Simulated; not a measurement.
# MnHg, PBE: a self-consistent calculation at fixed positions

Program: an electronic-structure code (development build), plane waves with its own PAW datasets. The cell is a known structure type with other elements put in, then strained and with its atoms displaced. It was generated, and needn't be a real material.

## Input

Lengths are in Å, energies in eV and positions fractional. Keys for the starting density, mixing and convergence are left out.

```yaml
crystal:
  lattice:
    - [3.404222, 0.007489, 0.009377]
    - [0.007489, 3.408151, 0.010984]
    - [0.009377, 0.010984, 3.378663]
  atoms:
    - { symbol: Mn, position: [0.004006, 0.010627, 0.00331] }
    - { symbol: Hg, position: [0.503919, 0.508989, 0.509777] }
kpoints:
  mp_grid: { grid: [5, 5, 5], shift: [0.0, 0.0, 0.5] }
magnetization:
  spin_polarized: true
  magnetic_field: 129.88
scf:
  occupations: { method: fermi_dirac }
hamiltonian:
  pseudopotentials: { kind: paw }
  xc: pbe
basis:
  ecutwfc: 420
```

## Result

- Free energy: -17711.6137 eV per cell, -8855.8069 eV per atom (its zero depends on the PAW datasets)
- Energy extrapolated to zero smearing: -17711.5866 eV per cell
- Valence electrons: 35
- k-points at the start of the run: 63
- Spin: collinear
- Total spin moment of the cell: about 4.1 μB

Electrons near each atom are the smooth valence density's integral over a sphere (radii in Å: Mn 1.40, Hg 1.40). The spheres may overlap, only waves up to 11 Å⁻¹ are summed, and the values aren't ionic charges. The spin moments are the program's own, from other spheres that don't overlap.

| Atom | Electrons | Spin moment, μB |
|---|---|---|
| Mn 1 | 13.91 | 4.04 |
| Hg 2 | 18.63 | -0.01 |

Long-wave Fourier components of the smooth valence density, as its integral over the cell times exp(-iG·r), in electrons:

| h k l | d, Å | Re | Im |
|---|---|---|---|
| 0 1 0 | 3.408 | -2.68 | 0.04 |
| 1 0 0 | 3.404 | -2.68 | 0.06 |
| 0 0 1 | 3.379 | -2.62 | 0.61 |
| 1 1 0 | 2.414 | 18.8 | -1.63 |
| 0 1 1 | 2.407 | 18.7 | -1.95 |
| 1 0 1 | 2.405 | 18.8 | -1.26 |
| 1 -1 0 | 2.403 | 18.8 | 0.69 |
| 0 1 -1 | 2.392 | 18.7 | -0.36 |
| 1 0 -1 | 2.391 | 18.7 | 0.33 |
| 1 1 1 | 1.972 | -0.04 | 0.23 |
| 1 -1 -1 | 1.959 | -0.02 | -0.23 |
| 1 -1 1 | 1.958 | -0.03 | 0.38 |
| 1 1 -1 | 1.956 | -0.05 | -0.38 |
| 0 2 0 | 1.704 | 12.0 | -1.49 |

This state isn't known to be the ground state.
